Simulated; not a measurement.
# Pr4Ge6Li4, a composed functional: a self-consistent calculation at fixed positions

Program: an electronic-structure code (development build), plane waves with its own PAW datasets. The cell is a slab in vacuum. It was generated, and needn't be a real material.

## Input

Lengths are in Å, energies in eV and positions fractional. Keys for the starting density, mixing and convergence are left out.

```yaml
crystal:
  lattice:
    - [8.550596, 0.0, 0.0]
    - [1.401867, 9.359541, 0.0]
    - [0.0, 0.0, 12.738143]
  atoms:
    - { symbol: Pr, position: [0.198427, 0.067601, 0.088549] }
    - { symbol: Pr, position: [0.598654, 0.812221, 0.191979] }
    - { symbol: Pr, position: [0.195364, 0.653901, 0.02194] }
    - { symbol: Pr, position: [0.488327, 0.234556, 0.284514] }
    - { symbol: Ge, position: [0.913677, 0.855196, 0.171441] }
    - { symbol: Ge, position: [0.536927, 0.116836, 0.033566] }
    - { symbol: Ge, position: [0.802534, 0.1018, 0.139755] }
    - { symbol: Ge, position: [0.146626, 0.831003, 0.260967] }
    - { symbol: Ge, position: [0.069757, 0.438882, 0.162799] }
    - { symbol: Ge, position: [0.597212, 0.509949, 0.139605] }
    - { symbol: Li, position: [0.351766, 0.547703, 0.237957] }
    - { symbol: Li, position: [0.838789, 0.34887, 0.188756] }
    - { symbol: Li, position: [0.432381, 0.346179, 0.054561] }
    - { symbol: Li, position: [0.881155, 0.630755, 0.067509] }
kpoints:
  mp_grid: { grid: [2, 2, 1], shift: [0.5, 0.0, 0.0] }
magnetization:
  spin_polarized: false
scf:
  occupations: { method: fermi_dirac }
  lower_state_search: "off"
hamiltonian:
  pseudopotentials: { kind: paw }
  xc:
    exchange: { pbe: { weight: 1.0, kappa: 1.189, mu: 0.2372 } }
    correlation: pbesol
basis:
  ecutwfc: 420
```

## Result

- Free energy: -54585.6963 eV per cell, -3898.9783 eV per atom (its zero depends on the PAW datasets)
- Energy extrapolated to zero smearing: -54584.5232 eV per cell
- Valence electrons: 148
- k-points at the start of the run: 2
- Spin: not polarised

Electrons near each atom are the smooth valence density's integral over a sphere (radii in Å: Pr 1.40, Ge 1.40, Li 1.40). The spheres may overlap, only waves up to 11 Å⁻¹ are summed, and the values aren't ionic charges.

| Atom | Electrons |
|---|---|
| Pr 1 | 10.35 |
| Pr 2 | 10.39 |
| Pr 3 | 10.42 |
| Pr 4 | 10.37 |
| Ge 5 | 13.16 |
| Ge 6 | 12.80 |
| Ge 7 | 12.87 |
| Ge 8 | 12.80 |
| Ge 9 | 12.74 |
| Ge 10 | 12.86 |
| Li 11 | 2.70 |
| Li 12 | 2.91 |
| Li 13 | 2.89 |
| Li 14 | 2.76 |

Long-wave Fourier components of the smooth valence density, as its integral over the cell times exp(-iG·r), in electrons:

| h k l | d, Å | Re | Im |
|---|---|---|---|
| 0 0 1 | 12.738 | 74.6 | -101 |
| 0 1 0 | 9.360 | 11.5 | 3.36 |
| 1 0 0 | 8.456 | -1.85 | -0.88 |
| 0 1 1 | 7.542 | 10.3 | -8.80 |
| 0 1 -1 | 7.542 | -1.13 | 5.38 |
| 1 0 1 | 7.045 | 4.52 | -1.92 |
| 1 0 -1 | 7.045 | -5.57 | 5.29 |
| 1 1 0 | 6.795 | 10.1 | 29.7 |
| 0 0 2 | 6.369 | -22.0 | -71.7 |
| 1 1 1 | 5.995 | 15.7 | 3.36 |
| 1 1 -1 | 5.995 | -15.8 | 23.1 |
| 1 -1 0 | 5.858 | -6.49 | -14.0 |
| 1 -1 1 | 5.322 | -14.5 | -4.55 |
| 1 -1 -1 | 5.322 | 1.34 | 3.69 |

This state isn't known to be the ground state.
